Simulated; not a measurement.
# Tm2Pb6, PBE: a self-consistent calculation at fixed positions

Program: an electronic-structure code (development build), plane waves with its own PAW datasets. The cell is disordered. It was generated, and needn't be a real material.

## Input

Lengths are in Å, energies in eV and positions fractional. Keys for the starting density, mixing and convergence are left out.

```yaml
crystal:
  lattice:
    - [5.971605, -0.751231, -1.26538]
    - [0.712322, 5.460746, -1.123052]
    - [1.079121, -0.714615, 6.889226]
  atoms:
    - { symbol: Tm, position: [0.163101, 0.551862, 0.713713] }
    - { symbol: Tm, position: [0.646484, 0.195268, 0.726107] }
    - { symbol: Pb, position: [0.069056, 0.108598, 0.994518] }
    - { symbol: Pb, position: [0.161208, 0.969142, 0.473038] }
    - { symbol: Pb, position: [0.922789, 0.639191, 0.132388] }
    - { symbol: Pb, position: [0.407324, 0.630844, 0.144498] }
    - { symbol: Pb, position: [0.644099, 0.099419, 0.233579] }
    - { symbol: Pb, position: [0.69501, 0.611856, 0.49076] }
kpoints:
  mp_grid: { grid: [3, 4, 3], shift: [0.5, 0.5, 0.0] }
magnetization:
  spin_polarized: false
scf:
  occupations: { method: fermi_dirac }
  lower_state_search: "off"
hamiltonian:
  pseudopotentials: { kind: paw }
  xc: pbe
basis:
  ecutwfc: 420
```

## Result

- Free energy: -97260.0968 eV per cell, -12157.5121 eV per atom (its zero depends on the PAW datasets)
- Energy extrapolated to zero smearing: -97259.6892 eV per cell
- Valence electrons: 130
- k-points at the start of the run: 18
- Spin: not polarised

Electrons near each atom are the smooth valence density's integral over a sphere (radii in Å: Tm 1.40, Pb 1.40). The spheres may overlap, only waves up to 11 Å⁻¹ are summed, and the values aren't ionic charges.

| Atom | Electrons |
|---|---|
| Tm 1 | 20.87 |
| Tm 2 | 20.84 |
| Pb 3 | 12.11 |
| Pb 4 | 12.12 |
| Pb 5 | 12.23 |
| Pb 6 | 12.17 |
| Pb 7 | 12.13 |
| Pb 8 | 12.19 |

Long-wave Fourier components of the smooth valence density, as its integral over the cell times exp(-iG·r), in electrons:

| h k l | d, Å | Re | Im |
|---|---|---|---|
| 0 0 1 | 6.735 | -2.93 | 8.10 |
| 1 0 0 | 6.141 | 4.50 | 3.20 |
| 0 1 0 | 5.399 | -6.68 | 0.25 |
| 0 1 -1 | 4.923 | -18.0 | 5.58 |
| 1 0 -1 | 4.605 | -0.07 | -7.81 |
| 1 0 1 | 4.474 | 14.3 | 0.81 |
| 1 1 0 | 4.129 | 13.6 | 19.2 |
| 1 -1 0 | 3.985 | -19.6 | -2.48 |
| 1 1 -1 | 3.946 | 23.3 | -1.75 |
| 1 -1 1 | 3.744 | -2.52 | -8.21 |
| 0 1 1 | 3.741 | 17.8 | -13.2 |
| 0 0 2 | 3.367 | -17.4 | -26.1 |
| 0 1 -2 | 3.292 | 3.82 | -2.50 |
| 1 1 1 | 3.207 | -21.4 | 6.52 |

This state isn't known to be the ground state.
